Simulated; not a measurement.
# Hf2GeSiSe2, PBE: a self-consistent calculation at fixed positions

Program: an electronic-structure code (development build), plane waves with its own PAW datasets. The cell is a crystal's, with a point defect. It was generated, and needn't be a real material.

## Input

Lengths are in Å, energies in eV and positions fractional. Keys for the starting density, mixing and convergence are left out.

```yaml
crystal:
  lattice:
    - [3.478265, -0.055268, 0.006093]
    - [-0.055268, 3.542279, 0.143942]
    - [0.013966, 0.329917, 8.296233]
  atoms:
    - { symbol: Hf, position: [0.985497, 0.560512, 0.248484] }
    - { symbol: Hf, position: [0.523849, 0.024314, 0.745839] }
    - { symbol: Ge, position: [0.966622, 0.002897, 0.997245] }
    - { symbol: Si, position: [0.512655, 0.490452, 0.982257] }
    - { symbol: Se, position: [0.97671, 0.525939, 0.640549] }
    - { symbol: Se, position: [0.446788, 0.974025, 0.362761] }
kpoints:
  mp_grid: { grid: [5, 5, 2], shift: [0.5, 0.5, 0.0] }
magnetization:
  spin_polarized: false
scf:
  occupations: { method: fermi_dirac }
  lower_state_search: "off"
hamiltonian:
  pseudopotentials: { kind: paw }
  xc: pbe
basis:
  ecutwfc: 420
```

## Result

- Free energy: -47315.3064 eV per cell, -7885.8844 eV per atom (its zero depends on the PAW datasets)
- Energy extrapolated to zero smearing: -47315.2880 eV per cell
- Valence electrons: 102
- k-points at the start of the run: 26
- Spin: not polarised

Electrons near each atom are the smooth valence density's integral over a sphere (radii in Å: Hf 1.40, Ge 1.40, Si 1.40, Se 1.40). The spheres may overlap, only waves up to 11 Å⁻¹ are summed, and the values aren't ionic charges.

| Atom | Electrons |
|---|---|
| Hf 1 | 24.27 |
| Hf 2 | 24.36 |
| Ge 3 | 13.60 |
| Si 4 | 3.83 |
| Se 5 | 15.40 |
| Se 6 | 15.38 |

Long-wave Fourier components of the smooth valence density, as its integral over the cell times exp(-iG·r), in electrons:

| h k l | d, Å | Re | Im |
|---|---|---|---|
| 0 0 1 | 8.276 | -3.17 | 0.81 |
| 0 0 2 | 4.138 | -32.4 | -0.52 |
| 0 1 0 | 3.532 | 10.1 | 7.86 |
| 1 0 0 | 3.477 | 9.32 | 4.74 |
| 0 1 1 | 3.347 | 17.8 | 15.5 |
| 1 0 1 | 3.212 | 3.73 | -15.6 |
| 1 0 -1 | 3.199 | 14.3 | 22.7 |
| 0 1 -1 | 3.159 | -1.51 | -19.9 |
| 0 1 2 | 2.800 | 7.86 | 15.5 |
| 0 0 3 | 2.759 | 28.4 | 0.21 |
| 1 0 2 | 2.669 | 12.3 | -20.3 |
| 1 0 -2 | 2.655 | 2.72 | 16.9 |
| 0 1 -2 | 2.586 | 7.70 | -23.0 |
| 1 -1 0 | 2.518 | -38.4 | -9.66 |

This state isn't known to be the ground state.
